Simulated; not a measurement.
# Cr2Al2, a composed functional: a self-consistent calculation at fixed positions

Program: an electronic-structure code (development build), plane waves with its own PAW datasets. The cell is a known structure type with other elements put in, then strained and with its atoms displaced. It was generated, and needn't be a real material.

## Input

Lengths are in Å, energies in eV and positions fractional. Keys for the starting density, mixing and convergence are left out.

```yaml
crystal:
  lattice:
    - [1.76826, 3.17687, 0.018189]
    - [-1.679681, 3.125729, 0.048739]
    - [-0.040455, 0.05117, 4.805541]
  atoms:
    - { symbol: Cr, position: [0.988874, 0.010294, 0.993502] }
    - { symbol: Cr, position: [0.00094, 0.990008, 0.507293] }
    - { symbol: Al, position: [0.341918, 0.329868, 0.246868] }
    - { symbol: Al, position: [0.655318, 0.672186, 0.746078] }
kpoints:
  mp_grid: { grid: [6, 6, 4], shift: [0.0, 0.0, 0.5] }
magnetization:
  spin_polarized: false
scf:
  occupations: { method: fermi_dirac, width: 0.0304 }
  lower_state_search: "off"
hamiltonian:
  pseudopotentials: { kind: paw }
  xc: { exchange: { b88: 0.28, pbe: 0.72 }, correlation: pbe }
basis:
  ecutwfc: 420
```

## Result

- Free energy: -7831.0475 eV per cell, -1957.7619 eV per atom (its zero depends on the PAW datasets)
- Energy extrapolated to zero smearing: -7831.0393 eV per cell
- Valence electrons: 34
- k-points at the start of the run: 72
- Spin: not polarised

Electrons near each atom are the smooth valence density's integral over a sphere (radii in Å: Cr 1.40, Al 1.40). The spheres may overlap, only waves up to 11 Å⁻¹ are summed, and the values aren't ionic charges.

| Atom | Electrons |
|---|---|
| Cr 1 | 14.08 |
| Cr 2 | 14.08 |
| Al 3 | 2.80 |
| Al 4 | 2.90 |

Long-wave Fourier components of the smooth valence density, as its integral over the cell times exp(-iG·r), in electrons:

| h k l | d, Å | Re | Im |
|---|---|---|---|
| 0 0 1 | 4.804 | -0.01 | 1.04 |
| 1 1 0 | 3.150 | 18.9 | 0.61 |
| 1 0 0 | 3.061 | 18.4 | 0.62 |
| 0 1 0 | 2.987 | 18.3 | -0.01 |
| 1 1 1 | 2.661 | 0.51 | 0.33 |
| 1 1 -1 | 2.608 | -0.40 | -1.17 |
| 1 0 -1 | 2.588 | 0.35 | -0.12 |
| 1 0 1 | 2.576 | -0.36 | 1.36 |
| 0 1 1 | 2.566 | -0.33 | -0.33 |
| 0 1 -1 | 2.508 | 0.23 | -1.77 |
| 0 0 2 | 2.402 | 15.4 | -0.09 |
| 1 1 2 | 1.930 | 12.4 | 0.33 |
| 0 1 2 | 1.896 | 12.2 | -0.10 |
| 1 0 -2 | 1.895 | 12.1 | 0.45 |

This state isn't known to be the ground state.
